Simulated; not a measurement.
# SiCu2Se4Mn, LDA with spin-orbit coupling: a self-consistent calculation at fixed positions

Program: an electronic-structure code (development build), plane waves with its own PAW datasets. The cell is a known structure type with other elements put in, at an estimated volume. It was generated, and needn't be a real material.

## Input

Lengths are in Å, energies in eV and positions fractional. Keys for the starting density, mixing and convergence are left out.

```yaml
crystal:
  lattice:
    - [0.0, 5.561536, 0.0]
    - [5.561536, 0.0, 0.0]
    - [2.780768, 2.780768, -5.347181]
  atoms:
    - { symbol: Si, position: [0.5, 0.5, 0.0] }
    - { symbol: Cu, position: [0.25, 0.75, 0.5], spin: 1, spin_axis: [0.41894, 0.41894, -0.80559] }
    - { symbol: Cu, position: [0.75, 0.25, 0.5], spin: -1, spin_axis: [0.41894, 0.41894, -0.80559] }
    - { symbol: Se, position: [0.4042, 0.4042, 0.7326] }
    - { symbol: Se, position: [0.5958, 0.1368, 0.2674] }
    - { symbol: Se, position: [0.8632, 0.8632, 0.7326] }
    - { symbol: Se, position: [0.1368, 0.5958, 0.2674] }
    - { symbol: Mn, position: [0.0, 0.0, 0.0], spin: 4.5, spin_axis: [0.41894, 0.41894, -0.80559] }
kpoints:
  mp_grid: { grid: [4, 4, 4], shift: [0.0, 0.0, 0.5] }
magnetization:
  noncollinear: true
  spin_orbit: true
scf:
  occupations: { method: gaussian, width: 0.1969 }
hamiltonian:
  pseudopotentials: { kind: paw_fr }
  xc: lda
basis:
  ecutwfc: 420
```

## Result

- Free energy: -39097.6153 eV per cell, -4887.2019 eV per atom (its zero depends on the PAW datasets)
- Energy extrapolated to zero smearing: -39097.6121 eV per cell
- Valence electrons: 121
- k-points at the start of the run: 64
- Spin: spinor wavefunctions
- Total spin moment of the cell: about (0.3, 0.3, -5.0) μB

Electrons near each atom are the smooth valence density's integral over a sphere (radii in Å: Si 1.40, Cu 1.40, Se 1.40, Mn 1.40). The spheres may overlap, only waves up to 11 Å⁻¹ are summed, and the values aren't ionic charges. The spin moments are the program's own, under a smooth weight round each atom that overlaps its neighbours', so an atom can show some of a neighbour's spin and they needn't add up to the total.

| Atom | Electrons | Spin moment (x, y, z), μB |
|---|---|---|
| Si 1 | 3.62 | 0.00, 0.00, -0.04 |
| Cu 2 | 18.86 | 0.00, 0.00, -0.06 |
| Cu 3 | 18.86 | 0.00, 0.00, -0.06 |
| Se 4 | 15.25 | 0.00, 0.00, -0.05 |
| Se 5 | 15.25 | 0.00, 0.00, -0.05 |
| Se 6 | 15.25 | 0.00, 0.00, -0.05 |
| Se 7 | 15.25 | 0.00, 0.00, -0.05 |
| Mn 8 | 14.06 | 0.24, 0.24, -3.88 |

Long-wave Fourier components of the smooth valence density, as the integral over the cell of the density times exp(-iG·r), in electrons:

| h k l | d, Å | Re | Im |
|---|---|---|---|
| 0 0 1 | 5.347 | -25.0 | 0.00 |
| 0 1 0 | 4.934 | 5.70 | 0.00 |
| 0 1 1 | 4.934 | 5.70 | 0.00 |
| 1 0 0 | 4.934 | 5.70 | 0.00 |
| 1 0 1 | 4.934 | 5.70 | 0.00 |
| 1 1 1 | 3.933 | -17.9 | 0.00 |
| 1 -1 0 | 3.933 | -17.9 | 0.00 |
| 1 1 0 | 3.168 | 41.6 | 44.1 |
| 1 1 2 | 3.168 | 41.6 | -44.1 |
| 1 -1 1 | 3.168 | 41.6 | 44.1 |
| 1 -1 -1 | 3.168 | 41.6 | -44.1 |
| 0 1 2 | 3.001 | 14.0 | 0.00 |
| 0 1 -1 | 3.001 | 14.0 | 0.00 |
| 1 0 2 | 3.001 | 14.0 | 0.00 |

This state isn't known to be the ground state.
